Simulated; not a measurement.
# O2Rb2Cu2, a composed functional: a self-consistent calculation at fixed positions

Program: an electronic-structure code (development build), plane waves with its own PAW datasets. The cell is a known structure type with other elements put in, at an estimated volume. It was generated, and needn't be a real material.

## Input

Lengths are in Å, energies in eV and positions fractional. Keys for the starting density, mixing and convergence are left out.

```yaml
crystal:
  lattice:
    - [-5.04464665, 0.0, 0.0]
    - [0.0, 0.0, 5.85103678]
    - [0.0, 5.07737892, 2.92551839]
  atoms:
    - { symbol: O, position: [0.75, 0.1337, 0.7342] }
    - { symbol: O, position: [0.25, 0.8679, 0.2658] }
    - { symbol: Rb, position: [0.75, 0.6725, 0.655] }
    - { symbol: Rb, position: [0.25, 0.3275, 0.345] }
    - { symbol: Cu, position: [0.0, 0.0062, 0.0] }
    - { symbol: Cu, position: [0.5, 0.0062, 0.0] }
kpoints:
  mp_grid: { grid: [4, 4, 4], shift: [0.0, 0.0, 0.0] }
magnetization:
  spin_polarized: false
scf:
  occupations: { method: fermi_dirac }
  lower_state_search: "off"
hamiltonian:
  pseudopotentials: { kind: paw }
  xc: { exchange: { rpbe: 0.81, slater: 0.19 }, correlation: pbesol }
basis:
  ecutwfc: 420
```

## Result

- Free energy: -20871.2463 eV per cell, -3478.5410 eV per atom (its zero depends on the PAW datasets)
- Energy extrapolated to zero smearing: -20871.2455 eV per cell
- Valence electrons: 68
- k-points at the start of the run: 21
- Spin: not polarised

Electrons near each atom are the smooth valence density's integral over a sphere (radii in Å: O 0.95, Rb 1.40, Cu 1.40). The spheres may overlap, only waves up to 11 Å⁻¹ are summed, and the values aren't ionic charges.

| Atom | Electrons |
|---|---|
| O 1 | 5.62 |
| O 2 | 5.62 |
| Rb 3 | 7.45 |
| Rb 4 | 7.45 |
| Cu 5 | 19.08 |
| Cu 6 | 19.08 |

Long-wave Fourier components of the smooth valence density, as the integral over the cell of the density times exp(-iG·r), in electrons:

| h k l | d, Å | Re | Im |
|---|---|---|---|
| 0 0 1 | 5.077 | 25.6 | 0.00 |
| 0 1 0 | 5.070 | 35.7 | -1.38 |
| 0 1 1 | 5.070 | 35.7 | -1.38 |
| 1 0 1 | 3.579 | -18.4 | 0.00 |
| 1 0 -1 | 3.579 | 18.4 | 0.00 |
| 1 1 0 | 3.576 | -1.60 | -0.03 |
| 1 1 1 | 3.576 | 1.60 | 0.03 |
| 1 -1 0 | 3.576 | 1.60 | -0.03 |
| 1 -1 -1 | 3.576 | -1.60 | 0.03 |
| 0 1 2 | 2.930 | 29.6 | -1.09 |
| 0 1 -1 | 2.930 | 29.6 | -1.09 |
| 0 2 1 | 2.925 | 45.3 | -2.32 |
| 0 0 2 | 2.539 | 16.6 | 0.00 |
| 0 2 0 | 2.535 | 22.0 | -2.06 |

This state isn't known to be the ground state.
